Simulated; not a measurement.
# Ga8La4, a composed functional: a self-consistent calculation at fixed positions

Program: an electronic-structure code (development build), plane waves with its own PAW datasets. The cell is strained, with displaced atoms. It was generated, and needn't be a real material.

## Input

Lengths are in Å, energies in eV and positions fractional. Keys for the starting density, mixing and convergence are left out.

```yaml
crystal:
  lattice:
    - [6.228676, 3.613984, 0.085928]
    - [-4.39926, 7.655453, 0.07023]
    - [0.026007, 0.056522, 4.420449]
  atoms:
    - { symbol: Ga, position: [0.132538, 0.263258, 0.462667] }
    - { symbol: Ga, position: [0.155767, 0.759905, 0.50518] }
    - { symbol: Ga, position: [0.693317, 0.998171, 0.447581] }
    - { symbol: Ga, position: [0.680583, 0.498149, 0.501078] }
    - { symbol: Ga, position: [0.326665, 0.992684, 0.468522] }
    - { symbol: Ga, position: [0.337324, 0.469426, 0.503307] }
    - { symbol: Ga, position: [0.814925, 0.275043, 0.514449] }
    - { symbol: Ga, position: [0.835464, 0.7319, 0.485146] }
    - { symbol: La, position: [0.992738, 0.016313, 0.018738] }
    - { symbol: La, position: [0.99243, 0.510377, 0.056173] }
    - { symbol: La, position: [0.502417, 0.249375, 0.964722] }
    - { symbol: La, position: [0.503295, 0.745699, 0.03237] }
kpoints:
  mp_grid: { grid: [3, 2, 4], shift: [0.5, 0.5, 0.0] }
magnetization:
  spin_polarized: false
scf:
  occupations: { method: fermi_dirac, width: 0.0166 }
  lower_state_search: "off"
hamiltonian:
  pseudopotentials: { kind: paw }
  xc: { exchange: pbe, correlation: vwn5 }
basis:
  ecutwfc: 420
```

## Result

- Free energy: -55810.0300 eV per cell, -4650.8358 eV per atom (its zero depends on the PAW datasets)
- Energy extrapolated to zero smearing: -55810.0253 eV per cell
- Valence electrons: 148
- k-points at the start of the run: 12
- Spin: not polarised

Electrons near each atom are the smooth valence density's integral over a sphere (radii in Å: Ga 1.40, La 1.40). The spheres may overlap, only waves up to 11 Å⁻¹ are summed, and the values aren't ionic charges.

| Atom | Electrons |
|---|---|
| Ga 1 | 12.32 |
| Ga 2 | 12.25 |
| Ga 3 | 12.20 |
| Ga 4 | 12.52 |
| Ga 5 | 12.16 |
| Ga 6 | 12.23 |
| Ga 7 | 12.52 |
| Ga 8 | 12.39 |
| La 9 | 8.22 |
| La 10 | 8.27 |
| La 11 | 8.21 |
| La 12 | 8.19 |

Long-wave Fourier components of the smooth valence density, as its integral over the cell times exp(-iG·r), in electrons:

| h k l | d, Å | Re | Im |
|---|---|---|---|
| 0 1 0 | 8.829 | -3.65 | -2.07 |
| 1 0 0 | 7.200 | 4.64 | 4.91 |
| 1 1 0 | 5.590 | 0.15 | -2.22 |
| 1 -1 0 | 5.569 | -0.30 | -3.55 |
| 0 0 1 | 4.419 | -59.6 | -10.6 |
| 0 2 0 | 4.414 | 0.11 | 7.04 |
| 0 1 1 | 3.977 | 5.71 | -3.17 |
| 0 1 -1 | 3.927 | 1.83 | 5.06 |
| 1 0 1 | 3.806 | -4.06 | -4.63 |
| 1 2 0 | 3.770 | -11.9 | -1.79 |
| 1 -2 0 | 3.757 | -22.2 | 2.65 |
| 1 0 -1 | 3.728 | -4.12 | 0.04 |
| 2 0 0 | 3.600 | -20.0 | 0.38 |
| 1 1 1 | 3.515 | -1.98 | 8.62 |

This state isn't known to be the ground state.
